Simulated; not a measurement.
# F4Cu4O4H4, PBE: a self-consistent calculation at fixed positions

Program: an electronic-structure code (development build), plane waves with its own PAW datasets. The cell is strained, with displaced atoms. It was generated, and needn't be a real material.

## Input

Lengths are in Å, energies in eV and positions fractional. Keys for the starting density, mixing and convergence are left out.

```yaml
crystal:
  lattice:
    - [5.050936, -0.025761, 0.054677]
    - [-0.030986, 6.274692, -0.219825]
    - [-1.83306, -0.151553, 4.597242]
  atoms:
    - { symbol: F, position: [0.366482, 0.389342, 0.73602] }
    - { symbol: F, position: [0.121452, 0.881217, 0.263964] }
    - { symbol: F, position: [0.618509, 0.606324, 0.253987] }
    - { symbol: F, position: [0.878782, 0.119982, 0.733357] }
    - { symbol: Cu, position: [0.258053, 0.123414, 0.982135] }
    - { symbol: Cu, position: [0.238434, 0.628503, 0.005453] }
    - { symbol: Cu, position: [0.737363, 0.87961, 0.98758] }
    - { symbol: Cu, position: [0.770041, 0.372579, 0.001312] }
    - { symbol: O, position: [0.169488, 0.362842, 0.182656] }
    - { symbol: O, position: [0.343283, 0.863989, 0.824361] }
    - { symbol: O, position: [0.849702, 0.627983, 0.815915] }
    - { symbol: O, position: [0.671468, 0.140043, 0.188449] }
    - { symbol: H, position: [0.198503, 0.373814, 0.384113] }
    - { symbol: H, position: [0.300282, 0.87502, 0.61713] }
    - { symbol: H, position: [0.781929, 0.630576, 0.618948] }
    - { symbol: H, position: [0.711046, 0.132179, 0.376513] }
kpoints:
  mp_grid: { grid: [4, 3, 4], shift: [0.0, 0.0, 0.0] }
magnetization:
  spin_polarized: true
scf:
  occupations: { method: fermi_dirac, width: 0.0289 }
hamiltonian:
  pseudopotentials: { kind: paw }
  xc: pbe
basis:
  ecutwfc: 420
```

## Result

- Free energy: -32062.4452 eV per cell, -2003.9028 eV per atom (its zero depends on the PAW datasets)
- Energy extrapolated to zero smearing: -32062.4452 eV per cell
- Valence electrons: 132
- k-points at the start of the run: 26
- Spin: collinear
- Total spin moment of the cell: about 0.0 μB

Electrons near each atom are the smooth valence density's integral over a sphere (radii in Å: F 0.96, Cu 1.40, O 0.95, H 0.66). The spheres may overlap, only waves up to 11 Å⁻¹ are summed, and the values aren't ionic charges. The spin moments are the program's own, from other spheres that don't overlap.

| Atom | Electrons | Spin moment, μB |
|---|---|---|
| F 1 | 6.72 | -0.05 |
| F 2 | 6.72 | 0.05 |
| F 3 | 6.73 | -0.06 |
| F 4 | 6.74 | 0.06 |
| Cu 5 | 19.33 | 0.61 |
| Cu 6 | 19.32 | -0.61 |
| Cu 7 | 19.23 | 0.60 |
| Cu 8 | 19.10 | -0.62 |
| O 9 | 5.92 | -0.04 |
| O 10 | 5.94 | 0.05 |
| O 11 | 5.98 | -0.03 |
| O 12 | 5.98 | 0.03 |
| H 13 | 1.10 | 0.00 |
| H 14 | 1.03 | 0.00 |
| H 15 | 1.22 | 0.00 |
| H 16 | 1.30 | 0.00 |

Long-wave Fourier components of the smooth valence density, as its integral over the cell times exp(-iG·r), in electrons:

| h k l | d, Å | Re | Im |
|---|---|---|---|
| 0 1 0 | 6.263 | 0.03 | -0.67 |
| 1 0 0 | 4.710 | 1.63 | -0.60 |
| 0 0 1 | 4.608 | 71.0 | 2.21 |
| 1 0 -1 | 4.121 | 0.24 | -0.53 |
| 0 1 -1 | 3.842 | -1.09 | -2.10 |
| 1 -1 0 | 3.829 | 0.63 | 1.62 |
| 1 1 0 | 3.703 | 3.28 | -0.64 |
| 0 1 1 | 3.594 | 1.92 | 2.74 |
| 1 1 -1 | 3.494 | -5.96 | 2.68 |
| 1 -1 -1 | 3.393 | -6.33 | -0.82 |
| 0 2 0 | 3.131 | 0.68 | 0.02 |
| 1 0 1 | 2.823 | 1.12 | 0.10 |
| 0 2 -1 | 2.678 | -1.31 | -0.30 |
| 1 -2 0 | 2.651 | 23.8 | 1.05 |

This state isn't known to be the ground state.
